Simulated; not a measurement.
# Lu2Cl2O4H4K2Pd6, PBE: a self-consistent calculation at fixed positions

Program: an electronic-structure code (development build), plane waves with its own PAW datasets. The cell is a stack of two films. It was generated, and needn't be a real material.

## Input

Lengths are in Å, energies in eV and positions fractional. Keys for the starting density, mixing and convergence are left out.

```yaml
crystal:
  lattice:
    - [3.946469, 0.045508, 0.011622]
    - [0.061095, 5.289291, 0.044914]
    - [0.044833, 0.12906, 15.341048]
  atoms:
    - { symbol: Lu, position: [0.80006, 0.137782, 0.14338] }
    - { symbol: Lu, position: [0.308857, 0.62676, 0.040046] }
    - { symbol: Cl, position: [0.241121, 0.997698, 0.278987] }
    - { symbol: Cl, position: [0.791767, 0.503454, 0.345879] }
    - { symbol: O, position: [0.290952, 0.007833, 0.040929] }
    - { symbol: O, position: [0.813004, 0.781981, 0.131693] }
    - { symbol: H, position: [0.280247, 0.809357, 0.427228] }
    - { symbol: H, position: [0.760521, 0.718467, 0.191331] }
    - { symbol: O, position: [0.268931, 0.42814, 0.162599] }
    - { symbol: O, position: [0.742238, 0.385244, 0.015943] }
    - { symbol: H, position: [0.285589, 0.464475, 0.220838] }
    - { symbol: H, position: [0.796846, 0.079369, 0.402119] }
    - { symbol: K, position: [0.30576, 0.797969, 0.527954] }
    - { symbol: K, position: [0.800789, 0.274413, 0.792093] }
    - { symbol: Pd, position: [0.293669, 0.283029, 0.653484] }
    - { symbol: Pd, position: [0.777269, 0.80303, 0.931002] }
    - { symbol: Pd, position: [0.803932, 0.779206, 0.671282] }
    - { symbol: Pd, position: [0.310901, 0.30201, 0.923046] }
    - { symbol: Pd, position: [0.788259, 0.298953, 0.535687] }
    - { symbol: Pd, position: [0.30552, 0.778188, 0.786146] }
kpoints:
  mp_grid: { grid: [5, 4, 2], shift: [0.5, 0.5, 0.5] }
magnetization:
  spin_polarized: false
scf:
  occupations: { method: fermi_dirac }
  lower_state_search: "off"
hamiltonian:
  pseudopotentials: { kind: paw }
  xc: pbe
basis:
  ecutwfc: 420
```

## Result

- Free energy: -78867.5031 eV per cell, -3943.3752 eV per atom (its zero depends on the PAW datasets)
- Energy extrapolated to zero smearing: -78867.3017 eV per cell
- Valence electrons: 218
- k-points at the start of the run: 20
- Spin: not polarised

Electrons near each atom are the smooth valence density's integral over a sphere (radii in Å: Lu 1.40, Cl 1.28, O 0.95, H 0.66, K 1.40, Pd 1.40). The spheres may overlap, only waves up to 11 Å⁻¹ are summed, and the values aren't ionic charges.

| Atom | Electrons |
|---|---|
| Lu 1 | 23.11 |
| Lu 2 | 23.40 |
| Cl 3 | 6.16 |
| Cl 4 | 6.05 |
| O 5 | 5.61 |
| O 6 | 5.96 |
| H 7 | 0.55 |
| H 8 | 0.99 |
| O 9 | 5.93 |
| O 10 | 5.60 |
| H 11 | 1.18 |
| H 12 | 0.42 |
| K 13 | 8.11 |
| K 14 | 8.02 |
| Pd 15 | 17.08 |
| Pd 16 | 17.08 |
| Pd 17 | 17.08 |
| Pd 18 | 17.13 |
| Pd 19 | 17.01 |
| Pd 20 | 17.08 |

Long-wave Fourier components of the smooth valence density, as its integral over the cell times exp(-iG·r), in electrons:

| h k l | d, Å | Re | Im |
|---|---|---|---|
| 0 0 1 | 15.339 | 45.2 | 24.7 |
| 0 0 2 | 7.670 | 19.6 | -41.5 |
| 0 1 0 | 5.288 | -4.74 | -0.39 |
| 0 0 3 | 5.113 | 6.45 | -1.54 |
| 0 1 1 | 5.025 | -14.8 | 9.32 |
| 0 1 -1 | 4.973 | 10.7 | 18.5 |
| 0 1 2 | 4.388 | -31.2 | -6.68 |
| 0 1 -2 | 4.320 | -4.92 | 1.58 |
| 1 0 0 | 3.946 | -3.37 | 0.78 |
| 0 0 4 | 3.835 | -6.41 | 3.86 |
| 1 0 1 | 3.826 | 3.56 | -20.6 |
| 1 0 -1 | 3.816 | -20.5 | -5.56 |
| 0 1 3 | 3.707 | 3.49 | 21.7 |
| 0 1 -3 | 3.645 | -38.3 | 19.7 |

This state isn't known to be the ground state.
